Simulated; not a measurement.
# CaTe, PBE: a self-consistent calculation at fixed positions

Program: an electronic-structure code (development build), plane waves with its own PAW datasets. The cell is a known structure type with other elements put in, then strained and with its atoms displaced. It was generated, and needn't be a real material.

## Input

Lengths are in Å, energies in eV and positions fractional. Keys for the starting density, mixing and convergence are left out.

```yaml
crystal:
  lattice:
    - [0.05009, 3.143583, 3.160398]
    - [2.964512, 0.089103, 3.121386]
    - [3.050692, 3.190751, 0.002923]
  atoms:
    - { symbol: Ca, position: [0.996955, 0.99659, 0.018005] }
    - { symbol: Te, position: [0.552248, 0.4525, 0.43303] }
kpoints:
  mp_grid: { grid: [5, 5, 5], shift: [0.5, 0.5, 0.0] }
magnetization:
  spin_polarized: false
scf:
  occupations: { method: fermi_dirac }
  lower_state_search: "off"
hamiltonian:
  pseudopotentials: { kind: paw }
  xc: pbe
basis:
  ecutwfc: 420
```

## Result

- Free energy: -8799.4283 eV per cell, -4399.7142 eV per atom (its zero depends on the PAW datasets)
- Energy extrapolated to zero smearing: -8799.4283 eV per cell
- Valence electrons: 26
- k-points at the start of the run: 63
- Spin: not polarised

Electrons near each atom are the smooth valence density's integral over a sphere (radii in Å: Ca 1.40, Te 1.40). The spheres may overlap, only waves up to 11 Å⁻¹ are summed, and the values aren't ionic charges.

| Atom | Electrons |
|---|---|
| Ca 1 | 8.58 |
| Te 2 | 14.35 |

Long-wave Fourier components of the smooth valence density, as the integral over the cell of the density times exp(-iG·r), in electrons:

| h k l | d, Å | Re | Im |
|---|---|---|---|
| 1 1 1 | 3.610 | -3.71 | -4.67 |
| 0 0 1 | 3.607 | -3.59 | -5.23 |
| 1 0 0 | 3.530 | -3.86 | 3.61 |
| 0 1 0 | 3.472 | -3.90 | -3.01 |
| 1 1 0 | 3.139 | 15.7 | -0.06 |
| 1 0 1 | 3.120 | 15.5 | 0.36 |
| 0 1 1 | 2.980 | 12.5 | 5.68 |
| 2 1 1 | 2.228 | 11.0 | 0.21 |
| 1 1 2 | 2.205 | 8.65 | 4.14 |
| 0 1 -1 | 2.198 | 10.8 | -0.27 |
| 1 0 -1 | 2.175 | 8.84 | -3.99 |
| 1 2 1 | 2.148 | 8.98 | 3.96 |
| 1 -1 0 | 2.108 | 9.00 | -3.75 |
| 2 1 2 | 1.904 | -1.58 | -3.14 |

This state isn't known to be the ground state.
